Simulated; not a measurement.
# Co2TiGa, PBE +U with spin-orbit coupling: a self-consistent calculation at fixed positions

Program: an electronic-structure code (development build), plane waves with its own PAW datasets. The cell is a known structure type with other elements put in, then strained and with its atoms displaced. It was generated, and needn't be a real material.

## Input

Lengths are in Å, energies in eV and positions fractional. Keys for the starting density, mixing and convergence are left out.

```yaml
crystal:
  lattice:
    - [1.1e-05, 3.023629, 3.023744]
    - [3.024522, -0.000476, 3.024231]
    - [3.02357, 3.023165, 0.000475]
  atoms:
    - { symbol: Co, position: [0.340849, 0.206286, 0.215756], spin: 3, spin_axis: [0.70715, 0.70706, 0.00011] }
    - { symbol: Co, position: [0.690706, 0.780408, 0.745952], spin: 3, spin_axis: [0.70715, 0.70706, 0.00011] }
    - { symbol: Ti, position: [0.474746, 0.539685, 0.571802], spin: 1, spin_axis: [0.70715, 0.70706, 0.00011] }
    - { symbol: Ga, position: [0.89814, 0.978091, 0.015046] }
kpoints:
  mp_grid: { grid: [5, 5, 5], shift: [0.0, 0.0, 0.0] }
magnetization:
  noncollinear: true
  spin_orbit: true
scf:
  occupations: { method: fermi_dirac }
hamiltonian:
  pseudopotentials: { kind: paw_fr }
  xc: pbe
  hubbard:
    projectors: all-electron-ortho-atomic
    sites:
      - { species: Co, l: d, u_eff: 1.89 }
      - { species: Ti, l: d, u_eff: 4.62 }
basis:
  ecutwfc: 420
```

## Result

- Free energy: -16527.6821 eV per cell, -4131.9205 eV per atom (its zero depends on the PAW datasets)
- Energy extrapolated to zero smearing: -16527.6594 eV per cell
- Valence electrons: 59
- k-points at the start of the run: 125
- Spin: spinor wavefunctions
- Total spin moment of the cell: about (0.7, 0.4, 0.5) μB

Electrons near each atom are the smooth valence density's integral over a sphere (radii in Å: Co 1.39, Ti 1.40, Ga 1.40). The spheres may overlap, only waves up to 11 Å⁻¹ are summed, and the values aren't ionic charges. The spin moments are the program's own, under a smooth weight round each atom that overlaps its neighbours', so an atom can show some of a neighbour's spin and they needn't add up to the total.

| Atom | Electrons | Spin moment (x, y, z), μB |
|---|---|---|
| Co 1 | 17.21 | 0.72, 0.45, 0.54 |
| Co 2 | 16.85 | 0.89, 0.56, 0.68 |
| Ti 3 | 11.20 | -0.75, -0.46, -0.56 |
| Ga 4 | 12.85 | 0.01, 0.00, 0.00 |

Eigenvalues of the Hubbard occupation matrices (spin and orbital together):

- Co 1 3d: 0.46 0.52 0.79 0.81 0.85 0.89 0.92 0.92 0.93 0.94
- Co 2 3d: 0.37 0.45 0.78 0.82 0.84 0.91 0.92 0.93 0.95 0.95
- Ti 3 3d: 0.10 0.11 0.12 0.14 0.18 0.20 0.23 0.53 0.57 0.60

Long-wave Fourier components of the smooth valence density, as the integral over the cell of the density times exp(-iG·r), in electrons:

| h k l | d, Å | Re | Im |
|---|---|---|---|
| 0 1 0 | 3.492 | 8.19 | 3.60 |
| 1 1 1 | 3.492 | 4.61 | 10.7 |
| 1 0 0 | 3.492 | -12.5 | 5.81 |
| 0 0 1 | 3.491 | 5.09 | 2.91 |
| 0 1 1 | 3.024 | -9.00 | -8.32 |
| 1 1 0 | 3.024 | -10.9 | 7.21 |
| 1 0 1 | 3.024 | -8.80 | 2.15 |
| 1 2 1 | 2.139 | 28.6 | 3.77 |
| 1 -1 0 | 2.139 | 26.4 | 3.39 |
| 0 1 -1 | 2.138 | 32.1 | 1.13 |
| 2 1 1 | 2.138 | 23.0 | 4.45 |
| 1 0 -1 | 2.138 | 26.3 | 4.11 |
| 1 1 2 | 2.138 | 28.7 | 3.40 |
| 0 2 1 | 1.824 | -5.37 | 2.72 |

This state isn't known to be the ground state.
